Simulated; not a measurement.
# N8, PBE: a self-consistent calculation at fixed positions

Program: an electronic-structure code (development build), plane waves with its own PAW datasets. The cell is strained, with displaced atoms. It was generated, and needn't be a real material.

## Input

Lengths are in Å, energies in eV and positions fractional. Keys for the starting density, mixing and convergence are left out.

```yaml
crystal:
  lattice:
    - [5.62238218, -0.00698377, -0.00994235]
    - [-0.00698377, 5.57551813, 0.00100341]
    - [-0.00994235, 0.00100341, 5.54611875]
  atoms:
    - { symbol: "N", position: [0.05247616, 0.05111978, 0.05385053] }
    - { symbol: "N", position: [0.44311686, 0.95043009, 0.54907529] }
    - { symbol: "N", position: [0.55287196, 0.44654965, 0.94916459] }
    - { symbol: "N", position: [0.9451169, 0.5539276, 0.44753701] }
    - { symbol: "N", position: [0.94544985, 0.9467723, 0.94793516] }
    - { symbol: "N", position: [0.55606593, 0.0558647, 0.44765246] }
    - { symbol: "N", position: [0.44591284, 0.55463947, 0.05440133] }
    - { symbol: "N", position: [0.05617789, 0.44653308, 0.5594294] }
kpoints:
  mp_grid: { grid: [3, 3, 3], shift: [0.5, 0.5, 0.0] }
magnetization:
  spin_polarized: false
scf:
  occupations: { method: fermi_dirac }
  lower_state_search: "off"
hamiltonian:
  pseudopotentials: { kind: paw }
  xc: pbe
basis:
  ecutwfc: 420
```

## Result

- Free energy: -3070.6774 eV per cell, -383.8347 eV per atom (its zero depends on the PAW datasets)
- Energy extrapolated to zero smearing: -3070.6774 eV per cell
- Valence electrons: 40
- k-points at the start of the run: 14
- Spin: not polarised

Electrons near each atom are the smooth valence density's integral over a sphere (radii in Å: N 1.02). The spheres may overlap, only waves up to 11 Å⁻¹ are summed, and the values aren't ionic charges.

| Atom | Electrons |
|---|---|
| N 1 | 5.85 |
| N 2 | 5.80 |
| N 3 | 5.79 |
| N 4 | 5.67 |
| N 5 | 5.85 |
| N 6 | 5.80 |
| N 7 | 5.79 |
| N 8 | 5.67 |

Long-wave Fourier components of the smooth valence density, as its integral over the cell times exp(-iG·r), in electrons:

| h k l | d, Å | Re | Im |
|---|---|---|---|
| 1 0 0 | 5.622 | 0.02 | -0.03 |
| 0 1 0 | 5.575 | 0.06 | -0.07 |
| 0 0 1 | 5.546 | 0.03 | -0.04 |
| 1 -1 0 | 3.964 | 0.07 | -0.11 |
| 1 0 -1 | 3.955 | -0.01 | -0.18 |
| 1 1 0 | 3.954 | 0.13 | 0.22 |
| 1 0 1 | 3.941 | 0.16 | 0.31 |
| 0 1 1 | 3.933 | 0.03 | -0.01 |
| 0 1 -1 | 3.931 | -0.19 | 0.34 |
| 1 -1 -1 | 3.229 | 23.0 | 0.30 |
| 1 1 -1 | 3.223 | 23.0 | 0.21 |
| 1 -1 1 | 3.221 | 22.9 | 0.07 |
| 1 1 1 | 3.216 | 22.8 | -0.27 |
| 2 0 0 | 2.811 | 18.7 | 0.08 |

This state isn't known to be the ground state.
